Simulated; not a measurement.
# F6TiI, LDA: a self-consistent calculation at fixed positions

Program: an electronic-structure code (development build), plane waves with its own PAW datasets. The cell is a known structure type with other elements put in, at an estimated volume. It was generated, and needn't be a real material.

## Input

Lengths are in Å, energies in eV and positions fractional. Keys for the starting density, mixing and convergence are left out.

```yaml
crystal:
  lattice:
    - [5.40366789, 0.0, 0.0]
    - [-2.70183394, 4.67971575, 0.0]
    - [0.0, -3.11980685, 5.01061633]
  atoms:
    - { symbol: F, position: [0.2385, 0.857, 0.7855] }
    - { symbol: F, position: [0.9285, 0.167, 0.7855] }
    - { symbol: F, position: [0.6185, 0.547, 0.7855] }
    - { symbol: F, position: [0.7615, 0.143, 0.2145] }
    - { symbol: F, position: [0.0715, 0.833, 0.2145] }
    - { symbol: F, position: [0.3815, 0.453, 0.2145] }
    - { symbol: Ti, position: [0.0, 0.0, 0.0] }
    - { symbol: I, position: [0.5, 0.0, 0.5] }
kpoints:
  mp_grid: { grid: [4, 5, 4], shift: [0.0, 0.0, 0.0] }
magnetization:
  spin_polarized: false
scf:
  occupations: { method: fermi_dirac }
  lower_state_search: "off"
hamiltonian:
  pseudopotentials: { kind: paw }
  xc: lda
basis:
  ecutwfc: 420
```

## Result

- Free energy: -14568.6474 eV per cell, -1821.0809 eV per atom (its zero depends on the PAW datasets)
- Energy extrapolated to zero smearing: -14568.5139 eV per cell
- Valence electrons: 71
- k-points at the start of the run: 42
- Spin: not polarised

Electrons near each atom are the smooth valence density's integral over a sphere (radii in Å: F 0.96, Ti 1.40, I 1.40). The spheres may overlap, only waves up to 11 Å⁻¹ are summed, and the values aren't ionic charges.

| Atom | Electrons |
|---|---|
| F 1 | 6.63 |
| F 2 | 6.63 |
| F 3 | 6.63 |
| F 4 | 6.63 |
| F 5 | 6.63 |
| F 6 | 6.63 |
| Ti 7 | 11.36 |
| I 8 | 14.71 |

Long-wave Fourier components of the smooth valence density, as its integral over the cell times exp(-iG·r), in electrons:

| h k l | d, Å | Re | Im |
|---|---|---|---|
| 0 0 1 | 5.011 | 4.50 | 0.00 |
| 1 0 0 | 4.468 | -0.83 | 0.00 |
| 0 1 -1 | 4.468 | -0.84 | 0.00 |
| 1 -1 0 | 4.468 | -0.84 | 0.00 |
| 1 0 -1 | 3.973 | 22.4 | 0.00 |
| 1 -1 1 | 3.973 | 22.4 | 0.00 |
| 0 1 0 | 3.973 | 22.4 | 0.00 |
| 0 1 -2 | 2.930 | 16.1 | 0.00 |
| 1 0 1 | 2.930 | 16.1 | 0.00 |
| 1 -1 -1 | 2.930 | 16.1 | 0.00 |
| 2 -1 0 | 2.702 | 0.62 | 0.00 |
| 1 1 -1 | 2.702 | 0.63 | 0.00 |
| 1 -2 1 | 2.702 | 0.63 | 0.00 |
| 1 0 -2 | 2.529 | -4.06 | 0.00 |

This state isn't known to be the ground state.
